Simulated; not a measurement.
# Se4Nb2Na2, r2SCAN: a self-consistent calculation at fixed positions

Program: an electronic-structure code (development build), plane waves with its own PAW datasets. The cell is strained, with displaced atoms. It was generated, and needn't be a real material.

## Input

Lengths are in Å, energies in eV and positions fractional. Keys for the starting density, mixing and convergence are left out.

```yaml
crystal:
  lattice:
    - [1.802875, 2.999462, 0.036276]
    - [-1.745592, 2.96639, 0.044985]
    - [-0.038499, 0.207398, 15.775187]
  atoms:
    - { symbol: Se, position: [0.344571, 0.348706, 0.15137] }
    - { symbol: Se, position: [0.668272, 0.674596, 0.6388] }
    - { symbol: Se, position: [0.339005, 0.324787, 0.362852] }
    - { symbol: Se, position: [0.627761, 0.687636, 0.865589] }
    - { symbol: Nb, position: [0.99378, 0.005975, 0.241522] }
    - { symbol: Nb, position: [0.025225, 0.966115, 0.743691] }
    - { symbol: Na, position: [0.004845, 0.999593, 0.002757] }
    - { symbol: Na, position: [0.000859, 0.993465, 0.501514] }
kpoints:
  mp_grid: { grid: [6, 6, 2], shift: [0.5, 0.5, 0.5] }
magnetization:
  spin_polarized: false
scf:
  occupations: { method: methfessel_paxton, width: 0.0102 }
  lower_state_search: "off"
hamiltonian:
  pseudopotentials: { kind: paw }
  xc: r2scan
basis:
  ecutwfc: 500
```

## Result

- Free energy: -34025.2442 eV per cell, -4253.1555 eV per atom (its zero depends on the PAW datasets)
- Energy extrapolated to zero smearing: -34025.2442 eV per cell
- Valence electrons: 108
- k-points at the start of the run: 36
- Spin: not polarised

Electrons near each atom are the smooth valence density's integral over a sphere (radii in Å: Se 1.40, Nb 1.40, Na 1.40). The spheres may overlap, only waves up to 11 Å⁻¹ are summed, and the values aren't ionic charges.

| Atom | Electrons |
|---|---|
| Se 1 | 15.46 |
| Se 2 | 15.28 |
| Se 3 | 15.11 |
| Se 4 | 15.11 |
| Nb 5 | 11.40 |
| Nb 6 | 11.19 |
| Na 7 | 8.26 |
| Na 8 | 8.27 |

Long-wave Fourier components of the smooth valence density, as the integral over the cell of the density times exp(-iG·r), in electrons:

| h k l | d, Å | Re | Im |
|---|---|---|---|
| 0 0 1 | 15.771 | -0.61 | -1.00 |
| 0 0 2 | 7.885 | -18.0 | -1.79 |
| 0 0 3 | 5.257 | -1.33 | 3.40 |
| 0 0 4 | 3.943 | -14.9 | 7.77 |
| 0 0 5 | 3.154 | 3.95 | 0.94 |
| 1 0 0 | 3.075 | 1.92 | -2.04 |
| 0 1 0 | 3.024 | 6.24 | 2.63 |
| 1 0 1 | 3.023 | -27.6 | -0.86 |
| 1 0 -1 | 3.013 | 25.0 | 0.30 |
| 1 1 0 | 2.982 | 6.90 | 0.91 |
| 0 1 1 | 2.980 | -31.0 | 3.02 |
| 0 1 -1 | 2.960 | 31.0 | -0.50 |
| 1 1 1 | 2.944 | 31.6 | -1.91 |
| 1 1 -1 | 2.916 | -26.4 | -0.72 |

This state isn't known to be the ground state.
